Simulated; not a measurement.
# HoP, PBE: a self-consistent calculation at fixed positions

Program: an electronic-structure code (development build), plane waves with its own PAW datasets. The cell is a known structure type with other elements put in, then strained and with its atoms displaced. It was generated, and needn't be a real material.

## Input

Lengths are in Å, energies in eV and positions fractional. Keys for the starting density, mixing and convergence are left out.

```yaml
crystal:
  lattice:
    - [0.056863, 2.853777, 2.810807]
    - [2.827696, 0.037484, 2.830186]
    - [2.833662, 2.879123, 0.031517]
  atoms:
    - { symbol: Ho, position: [0.984806, 0.991081, 0.966013] }
    - { symbol: P, position: [0.387343, 0.542149, 0.55488] }
kpoints:
  mp_grid: { grid: [6, 6, 6], shift: [0.0, 0.0, 0.0] }
magnetization:
  spin_polarized: false
scf:
  occupations: { method: fermi_dirac }
  lower_state_search: "off"
hamiltonian:
  pseudopotentials: { kind: paw }
  xc: pbe
basis:
  ecutwfc: 420
```

## Result

- Free energy: -12074.8557 eV per cell, -6037.4278 eV per atom (its zero depends on the PAW datasets)
- Energy extrapolated to zero smearing: -12074.5358 eV per cell
- Valence electrons: 26
- k-points at the start of the run: 112
- Spin: not polarised

Electrons near each atom are the smooth valence density's integral over a sphere (radii in Å: Ho 1.40, P 1.39). The spheres may overlap, only waves up to 11 Å⁻¹ are summed, and the values aren't ionic charges.

| Atom | Electrons |
|---|---|
| Ho 1 | 19.04 |
| P 2 | 4.66 |

Long-wave Fourier components of the smooth valence density, as its integral over the cell times exp(-iG·r), in electrons:

| h k l | d, Å | Re | Im |
|---|---|---|---|
| 1 1 1 | 3.302 | 11.2 | 4.95 |
| 0 0 1 | 3.253 | 11.9 | 3.81 |
| 0 1 0 | 3.245 | 12.2 | 1.39 |
| 1 0 0 | 3.215 | 12.5 | -0.07 |
| 1 0 1 | 2.847 | 14.0 | 4.55 |
| 1 1 0 | 2.804 | 14.2 | 2.63 |
| 0 1 1 | 2.801 | 13.6 | 2.49 |
| 1 1 2 | 2.019 | 8.22 | 5.09 |
| 2 1 1 | 2.002 | 8.62 | 4.39 |
| 1 2 1 | 2.000 | 8.80 | 3.77 |
| 0 1 -1 | 1.994 | 9.52 | -1.44 |
| 1 -1 0 | 1.975 | 9.35 | 0.59 |
| 1 0 -1 | 1.964 | 9.20 | -0.86 |
| 2 1 2 | 1.727 | 6.04 | 4.85 |

This state isn't known to be the ground state.
